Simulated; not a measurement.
# PdRb2Br6, PBEsol with spin-orbit coupling: a self-consistent calculation at fixed positions

Program: an electronic-structure code (development build), plane waves with its own PAW datasets. The cell is a known structure type with other elements put in, at an estimated volume. It was generated, and needn't be a real material.

## Input

Lengths are in Å, energies in eV and positions fractional. Keys for the starting density, mixing and convergence are left out.

```yaml
crystal:
  lattice:
    - [0.0, 5.126494, 5.126494]
    - [5.126494, 0.0, 5.126494]
    - [5.126494, 5.126494, 0.0]
  atoms:
    - { symbol: Pd, position: [0.0, 0.0, 0.0] }
    - { symbol: Rb, position: [0.25, 0.25, 0.25] }
    - { symbol: Rb, position: [0.75, 0.75, 0.75] }
    - { symbol: Br, position: [0.76, 0.24, 0.24] }
    - { symbol: Br, position: [0.24, 0.76, 0.24] }
    - { symbol: Br, position: [0.24, 0.76, 0.76] }
    - { symbol: Br, position: [0.76, 0.24, 0.76] }
    - { symbol: Br, position: [0.24, 0.24, 0.76] }
    - { symbol: Br, position: [0.76, 0.76, 0.24] }
kpoints:
  mp_grid: { grid: [3, 3, 3], shift: [0.0, 0.0, 0.0] }
magnetization:
  noncollinear: true
  spin_orbit: true
scf:
  occupations: { method: fermi_dirac, width: 0.0163 }
hamiltonian:
  pseudopotentials: { kind: paw_fr }
  xc: pbesol
basis:
  ecutwfc: 420
```

## Result

- Free energy: -29773.5232 eV per cell, -3308.1692 eV per atom (its zero depends on the PAW datasets)
- Energy extrapolated to zero smearing: -29773.5232 eV per cell
- Valence electrons: 78
- k-points at the start of the run: 4
- Spin: spinor wavefunctions, with every site's spin moment under 0.01 μB

Electrons near each atom are the smooth valence density's integral over a sphere (radii in Å: Pd 1.40, Rb 1.40, Br 1.40). The spheres may overlap, only waves up to 11 Å⁻¹ are summed, and the values aren't ionic charges.

| Atom | Electrons |
|---|---|
| Pd 1 | 17.44 |
| Rb 2 | 7.44 |
| Rb 3 | 7.44 |
| Br 4 | 6.06 |
| Br 5 | 6.06 |
| Br 6 | 6.06 |
| Br 7 | 6.06 |
| Br 8 | 6.06 |
| Br 9 | 6.06 |

Long-wave Fourier components of the smooth valence density, as its integral over the cell times exp(-iG·r), in electrons:

| h k l | d, Å | Re | Im |
|---|---|---|---|
| 0 0 1 | 5.920 | 17.9 | 0.00 |
| 0 1 0 | 5.920 | 17.9 | 0.00 |
| 1 0 0 | 5.920 | 17.9 | 0.00 |
| 1 1 1 | 5.920 | 17.9 | 0.00 |
| 0 1 1 | 5.127 | 12.3 | 0.00 |
| 1 0 1 | 5.127 | 12.3 | 0.00 |
| 1 1 0 | 5.127 | 12.3 | 0.00 |
| 0 1 -1 | 3.625 | 15.6 | 0.00 |
| 1 0 -1 | 3.625 | 15.6 | 0.00 |
| 1 1 2 | 3.625 | 15.6 | 0.00 |
| 1 -1 0 | 3.625 | 15.6 | 0.00 |
| 1 2 1 | 3.625 | 15.6 | 0.00 |
| 2 1 1 | 3.625 | 15.6 | 0.00 |
| 0 1 2 | 3.091 | 11.4 | 0.00 |

This state isn't known to be the ground state.
